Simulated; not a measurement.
# Gd2Mn2Si2, HSE06: a self-consistent calculation at fixed positions

Program: an electronic-structure code (development build), plane waves with its own PAW datasets. The cell is strained, with displaced atoms. It was generated, and needn't be a real material.

## Input

Lengths are in Å, energies in eV and positions fractional. Keys for the starting density, mixing and convergence are left out.

```yaml
crystal:
  lattice:
    - [4.005919, 0.002583, 0.006882]
    - [0.002583, 4.001592, 0.001864]
    - [0.01227, 0.003323, 7.158925]
  atoms:
    - { symbol: Gd, position: [0.208646, 0.293532, 0.694231], spin: 7.0 }
    - { symbol: Gd, position: [0.752636, 0.769943, 0.352674], spin: 7.0 }
    - { symbol: Mn, position: [0.724777, 0.244621, 0.985524], spin: 4.5 }
    - { symbol: Mn, position: [0.249357, 0.76629, 0.996813], spin: 4.5 }
    - { symbol: Si, position: [0.307381, 0.204432, 0.224199], spin: 0.0 }
    - { symbol: Si, position: [0.745671, 0.710856, 0.770784], spin: 0.0 }
kpoints:
  mp_grid: { grid: [3, 3, 2], shift: [0, 0, 0] }
magnetization:
  spin_polarized: true
scf:
  occupations: { method: gaussian, width: 0.025 }
  lower_state_search: full
hamiltonian:
  pseudopotentials: { kind: paw }
  xc: hse06
basis:
  ecutwfc: 420
```

## Result

The hybrid ran on the mesh above. Its free energy and density were then corrected to a 5×5×3 mesh, by adding the change that a PBE run showed between the two meshes.

- Free energy: -27740.4264 eV per cell, -4623.4044 eV per atom (its zero depends on the PAW datasets)
- Valence electrons: 74
- Spin: collinear
- Total spin moment of the cell: about 15.5 μB

Electrons near each atom are the smooth valence density's integral over a sphere (radii in Å: Gd 1.40, Mn 1.40, Si 1.40). The spheres may overlap, only waves up to 11 Å⁻¹ are summed, and the values aren't ionic charges. The spin moments are the program's own, from other spheres that don't overlap.

| Atom | Electrons | Spin moment, μB |
|---|---|---|
| Gd 1 | 15.92 | 7.12 |
| Gd 2 | 15.76 | 7.17 |
| Mn 3 | 14.47 | 3.81 |
| Mn 4 | 14.44 | -3.75 |
| Si 5 | 3.59 | -0.04 |
| Si 6 | 3.75 | -0.04 |

Long-wave Fourier components of the smooth valence density, as its integral over the cell times exp(-iG·r), in electrons:

| h k l | d, Å | Re | Im |
|---|---|---|---|
| 0 0 1 | 7.159 | 13.6 | 3.81 |
| 1 0 0 | 4.006 | 0.85 | 0.38 |
| 0 1 0 | 4.002 | -0.17 | 0.35 |
| 0 0 2 | 3.579 | 6.73 | 6.19 |
| 1 0 1 | 3.501 | 13.1 | -0.31 |
| 0 1 1 | 3.494 | 19.3 | -8.18 |
| 0 1 -1 | 3.492 | -15.8 | 1.90 |
| 1 0 -1 | 3.491 | -19.1 | -6.51 |
| 1 1 0 | 2.833 | -1.66 | 2.25 |
| 1 -1 0 | 2.829 | 0.00 | 2.89 |
| 1 0 2 | 2.674 | -19.6 | 2.43 |
| 0 1 2 | 2.669 | -10.8 | 6.99 |
| 0 1 -2 | 2.667 | 16.6 | 1.70 |
| 1 0 -2 | 2.665 | 13.4 | 5.49 |

This state isn't known to be the ground state.
